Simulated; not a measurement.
# Er2B6Mo2, PBE: a self-consistent calculation at fixed positions

Program: an electronic-structure code (development build), plane waves with its own PAW datasets. The cell is strained, with displaced atoms. It was generated, and needn't be a real material.

## Input

Lengths are in Å, energies in eV and positions fractional. Keys for the starting density, mixing and convergence are left out.

```yaml
crystal:
  lattice:
    - [6.88044, -0.05004, 0.012211]
    - [-0.023224, 3.149738, -0.011849]
    - [-1.089966, -0.011879, 5.174506]
  atoms:
    - { symbol: Er, position: [0.276331, 0.226761, 0.830067] }
    - { symbol: Er, position: [0.723645, 0.73443, 0.189836] }
    - { symbol: B, position: [0.006004, 0.252089, 0.411815] }
    - { symbol: B, position: [0.009507, 0.731544, 0.597399] }
    - { symbol: Mo, position: [0.781192, 0.292738, 0.69179] }
    - { symbol: Mo, position: [0.206877, 0.762981, 0.343348] }
    - { symbol: B, position: [0.010914, 0.2472, 0.093224] }
    - { symbol: B, position: [0.991567, 0.730907, 0.915403] }
    - { symbol: B, position: [0.479395, 0.252224, 0.414027] }
    - { symbol: B, position: [0.532252, 0.755076, 0.598586] }
kpoints:
  mp_grid: { grid: [3, 6, 4], shift: [0.0, 0.0, 0.5] }
magnetization:
  spin_polarized: false
scf:
  occupations: { method: fermi_dirac }
  lower_state_search: "off"
hamiltonian:
  pseudopotentials: { kind: paw }
  xc: pbe
basis:
  ecutwfc: 420
```

## Result

- Free energy: -35024.1430 eV per cell, -3502.4143 eV per atom (its zero depends on the PAW datasets)
- Energy extrapolated to zero smearing: -35023.6316 eV per cell
- Valence electrons: 90
- k-points at the start of the run: 36
- Spin: not polarised

Electrons near each atom are the smooth valence density's integral over a sphere (radii in Å: Er 1.40, B 1.15, Mo 1.40). The spheres may overlap, only waves up to 11 Å⁻¹ are summed, and the values aren't ionic charges.

| Atom | Electrons |
|---|---|
| Er 1 | 20.32 |
| Er 2 | 20.30 |
| B 3 | 3.55 |
| B 4 | 3.54 |
| Mo 5 | 13.09 |
| Mo 6 | 13.19 |
| B 7 | 3.42 |
| B 8 | 3.42 |
| B 9 | 2.98 |
| B 10 | 3.04 |

Long-wave Fourier components of the smooth valence density, as its integral over the cell times exp(-iG·r), in electrons:

| h k l | d, Å | Re | Im |
|---|---|---|---|
| 1 0 0 | 6.735 | 4.38 | 0.12 |
| 0 0 1 | 5.176 | 1.77 | 0.30 |
| 1 0 -1 | 4.582 | -14.4 | 0.39 |
| 1 0 1 | 3.750 | 11.7 | -0.43 |
| 2 0 0 | 3.367 | -35.4 | -1.82 |
| 0 1 0 | 3.149 | -1.15 | 0.33 |
| 2 0 -1 | 3.130 | 6.76 | 2.56 |
| 1 -1 0 | 2.870 | 13.5 | -6.50 |
| 1 1 0 | 2.836 | -14.8 | -5.28 |
| 0 1 -1 | 2.700 | -31.2 | -3.43 |
| 0 1 1 | 2.682 | 32.7 | -2.16 |
| 1 0 -2 | 2.600 | -27.8 | -5.23 |
| 1 -1 -1 | 2.600 | 12.3 | 2.19 |
| 2 0 1 | 2.591 | -19.4 | 1.45 |

This state isn't known to be the ground state.
